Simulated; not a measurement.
# SmEu3B2, PBEsol: a self-consistent calculation at fixed positions

Program: an electronic-structure code (development build), plane waves with its own PAW datasets. The cell is a known structure type with other elements put in, then strained and with its atoms displaced. It was generated, and needn't be a real material.

## Input

Lengths are in Å, energies in eV and positions fractional. Keys for the starting density, mixing and convergence are left out.

```yaml
crystal:
  lattice:
    - [3.396792, 5.663139, -0.02291]
    - [-3.258701, 5.583413, 0.079071]
    - [-0.057977, 0.018433, 3.67721]
  atoms:
    - { symbol: Sm, position: [0.990019, 0.028368, 0.06018] }
    - { symbol: Eu, position: [0.53354, 0.473282, 0.504948] }
    - { symbol: Eu, position: [0.508924, 0.999269, 0.533989] }
    - { symbol: Eu, position: [0.034193, 0.472963, 0.536358] }
    - { symbol: B, position: [0.342946, 0.327102, 0.001139] }
    - { symbol: B, position: [0.66956, 0.647527, 0.035585] }
kpoints:
  mp_grid: { grid: [3, 3, 5], shift: [0.5, 0.5, 0.0] }
magnetization:
  spin_polarized: false
scf:
  occupations: { method: fermi_dirac }
  lower_state_search: "off"
hamiltonian:
  pseudopotentials: { kind: paw }
  xc: pbesol
basis:
  ecutwfc: 420
```

## Result

- Free energy: -34419.0994 eV per cell, -5736.5166 eV per atom (its zero depends on the PAW datasets)
- Energy extrapolated to zero smearing: -34417.6683 eV per cell
- Valence electrons: 73
- k-points at the start of the run: 23
- Spin: not polarised

Electrons near each atom are the smooth valence density's integral over a sphere (radii in Å: Sm 1.40, Eu 1.40, B 1.15). The spheres may overlap, only waves up to 11 Å⁻¹ are summed, and the values aren't ionic charges.

| Atom | Electrons |
|---|---|
| Sm 1 | 13.66 |
| Eu 2 | 14.97 |
| Eu 3 | 14.91 |
| Eu 4 | 14.91 |
| B 5 | 2.61 |
| B 6 | 2.52 |

Long-wave Fourier components of the smooth valence density, as its integral over the cell times exp(-iG·r), in electrons:

| h k l | d, Å | Re | Im |
|---|---|---|---|
| 1 0 0 | 5.787 | -3.72 | 1.67 |
| 0 1 0 | 5.664 | -3.57 | -7.26 |
| 1 1 0 | 5.622 | -3.35 | -0.85 |
| 0 0 1 | 3.676 | -20.1 | 1.13 |
| 1 -1 0 | 3.326 | 2.17 | 2.60 |
| 2 1 0 | 3.300 | 2.98 | 3.69 |
| 1 2 0 | 3.232 | 1.85 | -1.82 |
| 1 0 -1 | 3.134 | 16.0 | 3.29 |
| 0 1 1 | 3.129 | 16.4 | -1.81 |
| 1 1 1 | 3.091 | 15.4 | -8.60 |
| 1 0 1 | 3.073 | 17.3 | -3.34 |
| 1 1 -1 | 3.062 | 17.1 | 5.63 |
| 0 1 -1 | 3.039 | 15.8 | 5.01 |
| 2 0 0 | 2.894 | 33.2 | -7.54 |

This state isn't known to be the ground state.
